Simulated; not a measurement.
# Ti2Ni2, r2SCAN: a self-consistent calculation at fixed positions

Program: an electronic-structure code (development build), plane waves with its own PAW datasets. The cell matches entry 9016342 of the Crystallography Open Database, at 1.014 times its volume per atom.

## Input

Lengths are in Å, energies in eV and positions fractional. Keys for the starting density, mixing and convergence are left out.

```yaml
crystal:
  lattice:
    - [2.90278558, 0.0, 0.0]
    - [-0.50096007, 4.12221874, 0.0]
    - [0.0, 0.0, 4.6535589]
  atoms:
    - { symbol: Ti, position: [0.564, 0.2942, 0.25], spin: 1.0 }
    - { symbol: Ti, position: [0.436, 0.7058, 0.75], spin: 1.0 }
    - { symbol: Ni, position: [0.9669, 0.8229, 0.75], spin: 2.0 }
    - { symbol: Ni, position: [0.0331, 0.1771, 0.25], spin: 2.0 }
kpoints:
  mp_grid: { grid: [6, 5, 4], shift: [0.0, 0.0, 0.5] }
magnetization:
  spin_polarized: true
scf:
  occupations: { method: fermi_dirac }
hamiltonian:
  pseudopotentials: { kind: paw }
  xc: r2scan
basis:
  ecutwfc: 500
```

## Result

- Free energy: -16673.5432 eV per cell, -4168.3858 eV per atom (its zero depends on the PAW datasets)
- Energy extrapolated to zero smearing: -16673.5001 eV per cell
- Valence electrons: 60
- k-points at the start of the run: 32
- Spin: collinear
- Total spin moment of the cell: about 1.2 μB

Electrons near each atom are the smooth valence density's integral over a sphere (radii in Å: Ti 1.40, Ni 1.38). The spheres may overlap, only waves up to 11 Å⁻¹ are summed, and the values aren't ionic charges. The spin moments are the program's own, from other spheres that don't overlap.

| Atom | Electrons | Spin moment, μB |
|---|---|---|
| Ti 1 | 19.56 | 0.22 |
| Ti 2 | 19.56 | 0.22 |
| Ni 3 | 23.00 | 0.02 |
| Ni 4 | 23.00 | 0.02 |

Long-wave Fourier components of the smooth valence density, as its integral over the cell times exp(-iG·r), in electrons:

| h k l | d, Å | Re | Im |
|---|---|---|---|
| 0 1 0 | 4.122 | 8.61 | 0.00 |
| 0 1 1 | 3.086 | -39.4 | 0.00 |
| 0 1 -1 | 3.086 | 39.4 | 0.00 |
| 1 0 0 | 2.882 | 13.0 | 0.00 |
| 1 -1 0 | 2.508 | 13.7 | 0.00 |
| 1 0 1 | 2.450 | -0.20 | 0.00 |
| 1 0 -1 | 2.450 | 0.20 | 0.00 |
| 0 0 2 | 2.327 | -35.4 | 0.00 |
| 1 1 0 | 2.238 | 12.7 | 0.00 |
| 1 -1 1 | 2.208 | 6.91 | 0.00 |
| 1 -1 -1 | 2.208 | -6.91 | 0.00 |
| 0 2 0 | 2.061 | -22.3 | 0.00 |
| 0 1 2 | 2.026 | -6.60 | 0.00 |
| 0 1 -2 | 2.026 | -6.60 | 0.00 |

This state isn't known to be the ground state.
